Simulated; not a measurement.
# Re2O4, PBE +U: a self-consistent calculation at fixed positions

Program: an electronic-structure code (development build), plane waves with its own PAW datasets. The cell is a known structure type with other elements put in, at an estimated volume. It was generated, and needn't be a real material.

## Input

Lengths are in Å, energies in eV and positions fractional. Keys for the starting density, mixing and convergence are left out.

```yaml
crystal:
  lattice:
    - [4.56634256, 0.0, 0.0]
    - [0.0, 4.56634256, 0.0]
    - [0.0, 0.0, 3.00169294]
  atoms:
    - { symbol: Re, position: [0.0, 0.0, 0.0], spin: 3.0 }
    - { symbol: Re, position: [0.5, 0.5, 0.5], spin: 3.0 }
    - { symbol: O, position: [0.304, 0.304, 0.0] }
    - { symbol: O, position: [0.696, 0.696, 0.0] }
    - { symbol: O, position: [0.804, 0.196, 0.5] }
    - { symbol: O, position: [0.196, 0.804, 0.5] }
kpoints:
  mp_grid: { grid: [4, 4, 6], shift: [0.0, 0.0, 0.5] }
magnetization:
  spin_polarized: true
scf:
  occupations: { method: fermi_dirac }
hamiltonian:
  pseudopotentials: { kind: paw }
  xc: pbe
  hubbard:
    projectors: all-electron-ortho-atomic
    sites: [{ species: Re, l: d, u_eff: 2.59 }]
basis:
  ecutwfc: 420
```

## Result

- Free energy: -23998.1997 eV per cell, -3999.7000 eV per atom (its zero depends on the PAW datasets)
- Energy extrapolated to zero smearing: -23998.1868 eV per cell
- Valence electrons: 54
- k-points at the start of the run: 48 (the crystal's symmetry wasn't imposed)
- Spin: collinear
- Total spin moment of the cell: about 0.0 μB

Electrons near each atom are the smooth valence density's integral over a sphere (radii in Å: Re 1.40, O 0.95). The spheres may overlap, only waves up to 11 Å⁻¹ are summed, and the values aren't ionic charges. The spin moments are the program's own, from other spheres that don't overlap.

| Atom | Electrons | Spin moment, μB |
|---|---|---|
| Re 1 | 14.47 | -1.24 |
| Re 2 | 14.47 | 1.24 |
| O 3 | 5.91 | 0.06 |
| O 4 | 5.91 | 0.06 |
| O 5 | 5.91 | -0.06 |
| O 6 | 5.91 | -0.06 |

Long-wave Fourier components of the smooth valence density, as its integral over the cell times exp(-iG·r), in electrons:

| h k l | d, Å | Re | Im |
|---|---|---|---|
| 1 1 0 | 3.229 | 19.4 | 0.00 |
| 1 -1 0 | 3.229 | 19.4 | 0.00 |
| 0 1 1 | 2.508 | 8.03 | 0.00 |
| 0 1 -1 | 2.508 | 8.03 | 0.00 |
| 1 0 1 | 2.508 | 8.03 | 0.00 |
| 1 0 -1 | 2.508 | 8.03 | 0.00 |
| 0 2 0 | 2.283 | 0.54 | 0.00 |
| 2 0 0 | 2.283 | 0.54 | 0.00 |
| 1 1 1 | 2.199 | -12.2 | 0.00 |
| 1 1 -1 | 2.199 | -12.2 | 0.00 |
| 1 -1 1 | 2.199 | 12.2 | 0.00 |
| 1 -1 -1 | 2.199 | 12.2 | 0.00 |
| 1 2 0 | 2.042 | 7.43 | 0.00 |
| 1 -2 0 | 2.042 | -7.43 | 0.00 |

This state isn't known to be the ground state.
